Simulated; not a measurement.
# Se2Ta, PBE0: a self-consistent calculation at fixed positions

Program: an electronic-structure code (development build), plane waves with its own PAW datasets. The cell is a crystal's, with a point defect. It was generated, and needn't be a real material.

## Input

Lengths are in Å, energies in eV and positions fractional. Keys for the starting density, mixing and convergence are left out.

```yaml
crystal:
  lattice:
    - [3.413918, -0.035562, -0.03071]
    - [-1.737757, 2.89454, 0.009101]
    - [-0.036683, -1.93129, 6.315035]
  atoms:
    - { symbol: Se, position: [0.283635, 0.483189, 0.776557] }
    - { symbol: Ta, position: [0.714381, 0.421694, 0.239555] }
    - { symbol: Se, position: [0.047097, 0.082507, 0.989869] }
kpoints:
  mp_grid: { grid: [4, 4, 2], shift: [0, 0, 0] }
magnetization:
  spin_polarized: false
scf:
  occupations: { method: fermi_dirac, width: 0.1296 }
hamiltonian:
  pseudopotentials: { kind: paw }
  xc: pbe0
basis:
  ecutwfc: 420
```

## Result

The hybrid ran on the mesh above. Its free energy and density were then corrected to a 6×7×3 mesh, by adding the change that a PBE run showed between the two meshes.

- Free energy: -20865.8235 eV per cell, -6955.2745 eV per atom (its zero depends on the PAW datasets)
- Valence electrons: 45
- k-points at the start of the run: 20
- Spin: not polarised

Electrons near each atom are the smooth valence density's integral over a sphere (radii in Å: Se 1.40, Ta 1.40). The spheres may overlap, only waves up to 11 Å⁻¹ are summed, and the values aren't ionic charges.

| Atom | Electrons |
|---|---|
| Se 1 | 15.45 |
| Ta 2 | 11.17 |
| Se 3 | 16.04 |

Long-wave Fourier components of the smooth valence density, as its integral over the cell times exp(-iG·r), in electrons:

| h k l | d, Å | Re | Im |
|---|---|---|---|
| 0 0 1 | 6.310 | 17.5 | 4.29 |
| 0 0 2 | 3.155 | -6.37 | 3.92 |
| 1 -1 0 | 2.933 | 12.0 | 6.49 |
| 1 0 0 | 2.867 | 6.41 | -7.51 |
| 0 1 -1 | 2.846 | 8.32 | -1.16 |
| 1 -1 1 | 2.817 | -5.02 | 8.90 |
| 1 0 -1 | 2.794 | -6.51 | -4.05 |
| 0 1 0 | 2.748 | -6.39 | -9.10 |
| 1 -1 -1 | 2.527 | 23.7 | -1.67 |
| 0 1 -2 | 2.463 | 20.9 | -0.05 |
| 1 0 1 | 2.458 | 22.5 | -4.17 |
| 1 0 -2 | 2.326 | 7.42 | 0.74 |
| 1 -1 2 | 2.318 | 3.45 | 0.43 |
| 0 1 1 | 2.285 | 4.88 | -9.07 |

This state isn't known to be the ground state.
